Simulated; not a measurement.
# CaNbO3, B3LYP5: a self-consistent calculation at fixed positions

Program: an electronic-structure code (development build), plane waves with its own PAW datasets. The cell is a known structure type with other elements put in, at an estimated volume. It was generated, and needn't be a real material.

## Input

Lengths are in Å, energies in eV and positions fractional. Keys for the starting density, mixing and convergence are left out.

```yaml
crystal:
  lattice:
    - [2.696937, 2.729492, 0.0]
    - [2.696937, -2.729492, 0.0]
    - [0.0, 0.0, -3.842449]
  atoms:
    - { symbol: Ca, position: [0.5, 0.5, 0.0], spin: 0.0 }
    - { symbol: Nb, position: [0.0, 0.0, 0.5], spin: 1.0 }
    - { symbol: O, position: [0.0, 0.0, 0.0], spin: 0.0 }
    - { symbol: O, position: [0.5, 0.0, 0.5], spin: 0.0 }
    - { symbol: O, position: [0.0, 0.5, 0.5], spin: 0.0 }
kpoints:
  mp_grid: { grid: [3, 3, 3], shift: [0, 0, 0] }
magnetization:
  spin_polarized: true
scf:
  occupations: { method: fermi_dirac, width: 0.0861 }
hamiltonian:
  pseudopotentials: { kind: paw }
  xc: b3lyp5
basis:
  ecutwfc: 420
```

## Result

The hybrid ran on the mesh above. Its free energy and density were then corrected to a 5×5×5 mesh, by adding the change that a BLYP run showed between the two meshes.

- Free energy: -8091.8441 eV per cell, -1618.3688 eV per atom (its zero depends on the PAW datasets)
- Valence electrons: 41
- Spin: collinear
- Total spin moment of the cell: about -0.3 μB

Electrons near each atom are the smooth valence density's integral over a sphere (radii in Å: Ca 1.40, Nb 1.40, O 0.95). The spheres may overlap, only waves up to 11 Å⁻¹ are summed, and the values aren't ionic charges. The spin moments are the program's own, from other spheres that don't overlap.

| Atom | Electrons | Spin moment, μB |
|---|---|---|
| Ca 1 | 8.35 | -0.01 |
| Nb 2 | 12.88 | -0.13 |
| O 3 | 5.92 | -0.04 |
| O 4 | 5.92 | -0.01 |
| O 5 | 5.92 | 0.00 |

Long-wave Fourier components of the smooth valence density, as the integral over the cell of the density times exp(-iG·r), in electrons:

| h k l | d, Å | Re | Im |
|---|---|---|---|
| 0 0 1 | 3.842 | -6.89 | 0.00 |
| 1 0 0 | 3.837 | 6.90 | 0.00 |
| 0 1 0 | 3.837 | 6.96 | 0.00 |
| 1 -1 0 | 2.729 | 6.94 | 0.00 |
| 1 0 1 | 2.715 | -6.85 | 0.00 |
| 1 0 -1 | 2.715 | -6.85 | 0.00 |
| 0 1 1 | 2.715 | -6.88 | 0.00 |
| 0 1 -1 | 2.715 | -6.88 | 0.00 |
| 1 1 0 | 2.697 | 6.81 | 0.00 |
| 1 -1 1 | 2.225 | 10.2 | 0.00 |
| 1 -1 -1 | 2.225 | 10.2 | 0.00 |
| 1 1 1 | 2.208 | 10.1 | 0.00 |
| 1 1 -1 | 2.208 | 10.1 | 0.00 |
| 0 0 2 | 1.921 | 15.5 | 0.00 |

This state isn't known to be the ground state. The atoms' spin moments are those before the correction to the finer mesh.
